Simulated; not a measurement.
# La2Al4, r2SCAN: a self-consistent calculation at fixed positions

Program: an electronic-structure code (development build), plane waves with its own PAW datasets. The cell is a known structure type with other elements put in, at an estimated volume. It was generated, and needn't be a real material.

## Input

Lengths are in Å, energies in eV and positions fractional. Keys for the starting density, mixing and convergence are left out.

```yaml
crystal:
  lattice:
    - [0.0, 4.18806, 4.18806]
    - [4.18806, 0.0, 4.18806]
    - [4.18806, 4.18806, 0.0]
  atoms:
    - { symbol: La, position: [0.125, 0.125, 0.125] }
    - { symbol: La, position: [0.875, 0.875, 0.875] }
    - { symbol: Al, position: [0.5, 0.5, 0.5] }
    - { symbol: Al, position: [0.0, 0.5, 0.5] }
    - { symbol: Al, position: [0.5, 0.5, 0.0] }
    - { symbol: Al, position: [0.5, 0.0, 0.5] }
kpoints:
  mp_grid: { grid: [4, 4, 4], shift: [0.0, 0.0, 0.0] }
magnetization:
  spin_polarized: false
scf:
  occupations: { method: fermi_dirac }
  lower_state_search: "off"
hamiltonian:
  pseudopotentials: { kind: paw }
  xc: r2scan
basis:
  ecutwfc: 500
```

## Result

- Free energy: -14694.1199 eV per cell, -2449.0200 eV per atom (its zero depends on the PAW datasets)
- Energy extrapolated to zero smearing: -14694.0579 eV per cell
- Valence electrons: 34
- k-points at the start of the run: 8
- Spin: not polarised

Electrons near each atom are the smooth valence density's integral over a sphere (radii in Å: La 1.40, Al 1.40). The spheres may overlap, only waves up to 11 Å⁻¹ are summed, and the values aren't ionic charges.

| Atom | Electrons |
|---|---|
| La 1 | 8.21 |
| La 2 | 8.21 |
| Al 3 | 1.92 |
| Al 4 | 1.92 |
| Al 5 | 1.92 |
| Al 6 | 1.92 |

Long-wave Fourier components of the smooth valence density, as its integral over the cell times exp(-iG·r), in electrons:

| h k l | d, Å | Re | Im |
|---|---|---|---|
| 0 0 1 | 4.836 | 6.76 | 0.00 |
| 0 1 0 | 4.836 | 6.76 | 0.00 |
| 1 0 0 | 4.836 | 6.76 | 0.00 |
| 1 1 1 | 4.836 | -6.76 | 0.00 |
| 1 2 1 | 2.961 | -7.59 | 0.00 |
| 2 1 1 | 2.961 | -7.59 | 0.00 |
| 0 1 -1 | 2.961 | 7.59 | 0.00 |
| 1 0 -1 | 2.961 | 7.59 | 0.00 |
| 1 1 2 | 2.961 | -7.59 | 0.00 |
| 1 -1 0 | 2.961 | 7.59 | 0.00 |
| 0 1 2 | 2.526 | -4.26 | 0.00 |
| 0 2 1 | 2.526 | -4.26 | 0.00 |
| 1 0 2 | 2.526 | -4.26 | 0.00 |
| 1 1 -1 | 2.526 | 4.26 | 0.00 |

This state isn't known to be the ground state.
